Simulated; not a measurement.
# BaAg2Ga2, PBE: a self-consistent calculation at fixed positions

Program: an electronic-structure code (development build), plane waves with its own PAW datasets. The cell is a known structure type with other elements put in, then strained and with its atoms displaced. It was generated, and needn't be a real material.

## Input

Lengths are in Å, energies in eV and positions fractional. Keys for the starting density, mixing and convergence are left out.

```yaml
crystal:
  lattice:
    - [0.050426, 4.596711, 0.093474]
    - [4.760129, 0.050426, 0.033329]
    - [2.365955, 2.213285, -5.354116]
  atoms:
    - { symbol: Ba, position: [0.025208, 0.036541, 0.960207] }
    - { symbol: Ag, position: [0.771652, 0.214781, 0.513293] }
    - { symbol: Ag, position: [0.335108, 0.717737, 0.481169] }
    - { symbol: Ga, position: [0.420929, 0.361385, 0.192372] }
    - { symbol: Ga, position: [0.590168, 0.657691, 0.711586] }
kpoints:
  mp_grid: { grid: [4, 4, 4], shift: [0.0, 0.0, 0.0] }
magnetization:
  spin_polarized: false
scf:
  occupations: { method: fermi_dirac }
  lower_state_search: "off"
hamiltonian:
  pseudopotentials: { kind: paw }
  xc: pbe
basis:
  ecutwfc: 420
```

## Result

- Free energy: -28696.5878 eV per cell, -5739.3176 eV per atom (its zero depends on the PAW datasets)
- Energy extrapolated to zero smearing: -28696.5197 eV per cell
- Valence electrons: 74
- k-points at the start of the run: 36
- Spin: not polarised

Electrons near each atom are the smooth valence density's integral over a sphere (radii in Å: Ba 1.40, Ag 1.40, Ga 1.40). The spheres may overlap, only waves up to 11 Å⁻¹ are summed, and the values aren't ionic charges.

| Atom | Electrons |
|---|---|
| Ba 1 | 7.39 |
| Ag 2 | 18.08 |
| Ag 3 | 18.30 |
| Ga 4 | 11.88 |
| Ga 5 | 12.51 |

Long-wave Fourier components of the smooth valence density, as its integral over the cell times exp(-iG·r), in electrons:

| h k l | d, Å | Re | Im |
|---|---|---|---|
| 0 0 1 | 5.414 | -25.0 | 1.57 |
| 0 1 0 | 4.379 | -6.93 | -0.49 |
| 0 1 1 | 4.335 | -8.97 | -3.54 |
| 1 0 0 | 4.291 | -18.6 | 1.77 |
| 1 0 1 | 4.168 | -3.10 | -3.56 |
| 1 1 1 | 3.340 | -4.03 | 6.28 |
| 1 -1 0 | 3.271 | -1.00 | 14.4 |
| 1 0 -1 | 2.895 | 17.3 | -6.40 |
| 0 1 -1 | 2.895 | 12.9 | -6.78 |
| 1 1 0 | 2.894 | 28.7 | -4.32 |
| 0 1 2 | 2.857 | 5.95 | 4.16 |
| 1 -1 -1 | 2.824 | 29.9 | -15.0 |
| 1 1 2 | 2.795 | 26.9 | -1.73 |
| 1 0 2 | 2.784 | 14.4 | 8.44 |

This state isn't known to be the ground state.
